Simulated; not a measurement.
# Be2Te2, ωPBEh: a self-consistent calculation at fixed positions

Program: an electronic-structure code (development build), plane waves with its own PAW datasets. The cell is strained, with displaced atoms. It was generated, and needn't be a real material.

## Input

Lengths are in Å, energies in eV and positions fractional. Keys for the starting density, mixing and convergence are left out.

```yaml
crystal:
  lattice:
    - [-2.889741, -0.000542, 2.913114]
    - [2.731727, 0.074237, 2.7551]
    - [0.074779, 5.550924, 0.073694]
  atoms:
    - { symbol: Be, position: [0.997737, 0.002197, 0.999016] }
    - { symbol: Be, position: [0.491249, 0.506681, 0.501544] }
    - { symbol: Te, position: [0.001116, 0.486525, 0.247732] }
    - { symbol: Te, position: [0.511154, 0.012895, 0.741893] }
kpoints:
  mp_grid: { grid: [3, 3, 2], shift: [0, 0, 0] }
magnetization:
  spin_polarized: false
scf:
  occupations: { method: fermi_dirac }
hamiltonian:
  pseudopotentials: { kind: paw }
  xc: wpbeh
basis:
  ecutwfc: 420
```

## Result

The hybrid ran on the mesh above. Its free energy and density were then corrected to a 5×5×3 mesh, by adding the change that a PBE run showed between the two meshes.

- Free energy: -14149.4087 eV per cell, -3537.3522 eV per atom (its zero depends on the PAW datasets)
- Valence electrons: 36
- k-points at the start of the run: 10
- Spin: not polarised

Electrons near each atom are the smooth valence density's integral over a sphere (radii in Å: Be 1.31, Te 1.40). The spheres may overlap, only waves up to 11 Å⁻¹ are summed, and the values aren't ionic charges.

| Atom | Electrons |
|---|---|
| Be 1 | 1.93 |
| Be 2 | 1.98 |
| Te 3 | 14.30 |
| Te 4 | 14.32 |

Long-wave Fourier components of the smooth valence density, as its integral over the cell times exp(-iG·r), in electrons:

| h k l | d, Å | Re | Im |
|---|---|---|---|
| 0 0 1 | 5.548 | -0.49 | 0.00 |
| 1 0 0 | 4.103 | 0.03 | 0.70 |
| 0 1 0 | 3.878 | 0.00 | -1.85 |
| 1 0 -1 | 3.300 | 2.85 | 20.4 |
| 1 0 1 | 3.298 | 1.29 | -20.3 |
| 0 1 1 | 3.237 | 0.66 | 20.0 |
| 0 1 -1 | 3.123 | 0.63 | -19.4 |
| 1 1 0 | 2.830 | -16.8 | 0.68 |
| 1 -1 0 | 2.807 | -16.8 | 0.75 |
| 0 0 2 | 2.774 | -16.6 | -1.20 |
| 1 1 1 | 2.549 | -1.55 | 0.00 |
| 1 -1 -1 | 2.533 | -0.53 | 0.03 |
| 1 1 -1 | 2.493 | 2.07 | -0.16 |
| 1 -1 1 | 2.477 | 1.08 | 0.00 |

This state isn't known to be the ground state.
